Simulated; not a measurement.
# Pd8S8, PBEsol: a self-consistent calculation at fixed positions

Program: an electronic-structure code (development build), plane waves with its own PAW datasets. The cell matches entry 1538224 of the Crystallography Open Database, at 0.995 times its volume per atom.

## Input

Lengths are in Å, energies in eV and positions fractional. Keys for the starting density, mixing and convergence are left out.

```yaml
crystal:
  lattice:
    - [6.417611, 0.0, 0.0]
    - [0.0, 6.417611, 0.0]
    - [0.0, 0.0, 6.596801]
  atoms:
    - { symbol: Pd, position: [0.475, 0.25, 0.0] }
    - { symbol: Pd, position: [0.75, 0.475, 0.5] }
    - { symbol: Pd, position: [0.525, 0.75, 0.0] }
    - { symbol: Pd, position: [0.25, 0.525, 0.5] }
    - { symbol: Pd, position: [0.0, 0.0, 0.25] }
    - { symbol: Pd, position: [0.0, 0.0, 0.75] }
    - { symbol: Pd, position: [0.0, 0.5, 0.0] }
    - { symbol: Pd, position: [0.5, 0.0, 0.5] }
    - { symbol: S, position: [0.2, 0.32, 0.22] }
    - { symbol: S, position: [0.68, 0.2, 0.72] }
    - { symbol: S, position: [0.8, 0.68, 0.22] }
    - { symbol: S, position: [0.32, 0.8, 0.72] }
    - { symbol: S, position: [0.8, 0.68, 0.78] }
    - { symbol: S, position: [0.32, 0.8, 0.28] }
    - { symbol: S, position: [0.2, 0.32, 0.78] }
    - { symbol: S, position: [0.68, 0.2, 0.28] }
kpoints:
  mp_grid: { grid: [3, 3, 3], shift: [0.0, 0.0, 0.5] }
magnetization:
  spin_polarized: false
scf:
  occupations: { method: methfessel_paxton, width: 0.0782 }
  lower_state_search: "off"
hamiltonian:
  pseudopotentials: { kind: paw }
  xc: pbesol
basis:
  ecutwfc: 420
```

## Result

- Free energy: -62338.5649 eV per cell, -3896.1603 eV per atom (its zero depends on the PAW datasets)
- Energy extrapolated to zero smearing: -62338.5652 eV per cell
- Valence electrons: 192
- k-points at the start of the run: 6
- Spin: not polarised

Electrons near each atom are the smooth valence density's integral over a sphere (radii in Å: Pd 1.40, S 1.32). The spheres may overlap, only waves up to 11 Å⁻¹ are summed, and the values aren't ionic charges.

| Atom | Electrons |
|---|---|
| Pd 1 | 17.58 |
| Pd 2 | 17.58 |
| Pd 3 | 17.58 |
| Pd 4 | 17.58 |
| Pd 5 | 17.28 |
| Pd 6 | 17.28 |
| Pd 7 | 17.78 |
| Pd 8 | 17.78 |
| S 9 | 5.59 |
| S 10 | 5.59 |
| S 11 | 5.59 |
| S 12 | 5.59 |
| S 13 | 5.59 |
| S 14 | 5.59 |
| S 15 | 5.59 |
| S 16 | 5.59 |

Long-wave Fourier components of the smooth valence density, as its integral over the cell times exp(-iG·r), in electrons:

| h k l | d, Å | Re | Im |
|---|---|---|---|
| 0 1 0 | 6.418 | -1.87 | 0.00 |
| 1 0 0 | 6.418 | -1.87 | 0.00 |
| 0 1 1 | 4.600 | -2.67 | 0.00 |
| 0 1 -1 | 4.600 | -2.67 | 0.00 |
| 1 0 1 | 4.600 | 2.67 | 0.00 |
| 1 0 -1 | 4.600 | 2.67 | 0.00 |
| 1 1 0 | 4.538 | -4.29 | 0.00 |
| 1 -1 0 | 4.538 | -4.29 | 0.00 |
| 1 1 1 | 3.739 | -12.8 | 0.00 |
| 1 1 -1 | 3.739 | -12.8 | 0.00 |
| 1 -1 1 | 3.739 | 12.8 | 0.00 |
| 1 -1 -1 | 3.739 | 12.8 | 0.00 |
| 0 0 2 | 3.298 | 27.9 | 0.00 |
| 0 2 0 | 3.209 | 31.3 | 0.00 |

This state isn't known to be the ground state.
